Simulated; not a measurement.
# Sr2Cu6As5, a composed functional: a self-consistent calculation at fixed positions

Program: an electronic-structure code (development build), plane waves with its own PAW datasets. The cell is a known structure type with other elements put in, then strained and with its atoms displaced. It was generated, and needn't be a real material.

## Input

Lengths are in Å, energies in eV and positions fractional. Keys for the starting density, mixing and convergence are left out.

```yaml
crystal:
  lattice:
    - [-0.05266, 4.187596, 0.154695]
    - [4.115767, -0.05266, -0.076287]
    - [2.259975, 1.604274, -12.700643]
  atoms:
    - { symbol: Sr, position: [0.363337, 0.418706, 0.291563] }
    - { symbol: Sr, position: [0.644592, 0.58409, 0.703542] }
    - { symbol: Cu, position: [0.081809, 0.571181, 0.894349] }
    - { symbol: Cu, position: [0.591486, 0.03932, 0.914762] }
    - { symbol: Cu, position: [0.912245, 0.404342, 0.102501] }
    - { symbol: Cu, position: [0.515686, 0.934275, 0.095217] }
    - { symbol: Cu, position: [0.686581, 0.151539, 0.518502] }
    - { symbol: Cu, position: [0.216955, 0.738076, 0.491354] }
    - { symbol: As, position: [0.536036, 0.443242, 0.996013] }
    - { symbol: As, position: [0.038042, 0.078841, 0.794106] }
    - { symbol: As, position: [0.870556, 0.891413, 0.206157] }
    - { symbol: As, position: [0.196109, 0.296221, 0.601744] }
    - { symbol: As, position: [0.819436, 0.787869, 0.419995] }
kpoints:
  mp_grid: { grid: [4, 5, 2], shift: [0.0, 0.0, 0.5] }
magnetization:
  spin_polarized: false
scf:
  occupations: { method: cold, width: 0.0139 }
  lower_state_search: "off"
hamiltonian:
  pseudopotentials: { kind: paw }
  xc: { exchange: rpbe, correlation: lda }
basis:
  ecutwfc: 420
```

## Result

- Free energy: -71653.2507 eV per cell, -5511.7885 eV per atom (its zero depends on the PAW datasets)
- Energy extrapolated to zero smearing: -71653.2507 eV per cell
- Valence electrons: 209
- k-points at the start of the run: 20
- Spin: not polarised

Electrons near each atom are the smooth valence density's integral over a sphere (radii in Å: Sr 1.40, Cu 1.40, As 1.40). The spheres may overlap, only waves up to 11 Å⁻¹ are summed, and the values aren't ionic charges.

| Atom | Electrons |
|---|---|
| Sr 1 | 8.16 |
| Sr 2 | 8.25 |
| Cu 3 | 18.77 |
| Cu 4 | 18.99 |
| Cu 5 | 18.94 |
| Cu 6 | 19.10 |
| Cu 7 | 18.87 |
| Cu 8 | 19.45 |
| As 9 | 14.83 |
| As 10 | 14.44 |
| As 11 | 14.52 |
| As 12 | 14.61 |
| As 13 | 14.82 |

Long-wave Fourier components of the smooth valence density, as its integral over the cell times exp(-iG·r), in electrons:

| h k l | d, Å | Re | Im |
|---|---|---|---|
| 0 0 1 | 12.708 | 16.8 | 2.42 |
| 0 0 2 | 6.354 | 47.0 | -4.20 |
| 0 0 3 | 4.236 | -41.5 | 3.69 |
| 1 0 0 | 4.172 | 4.43 | 18.5 |
| 0 1 1 | 4.083 | 10.4 | -10.3 |
| 1 0 1 | 4.076 | 5.85 | 18.9 |
| 0 1 0 | 4.038 | 7.90 | 1.35 |
| 1 0 -1 | 3.860 | -28.6 | 9.12 |
| 0 1 2 | 3.752 | -25.1 | 2.19 |
| 0 1 -1 | 3.650 | -23.8 | -4.87 |
| 1 0 2 | 3.644 | -19.2 | 11.0 |
| 1 0 -2 | 3.349 | -29.7 | -2.67 |
| 0 1 3 | 3.254 | -13.5 | -16.5 |
| 0 0 4 | 3.177 | -5.86 | 2.95 |

This state isn't known to be the ground state.
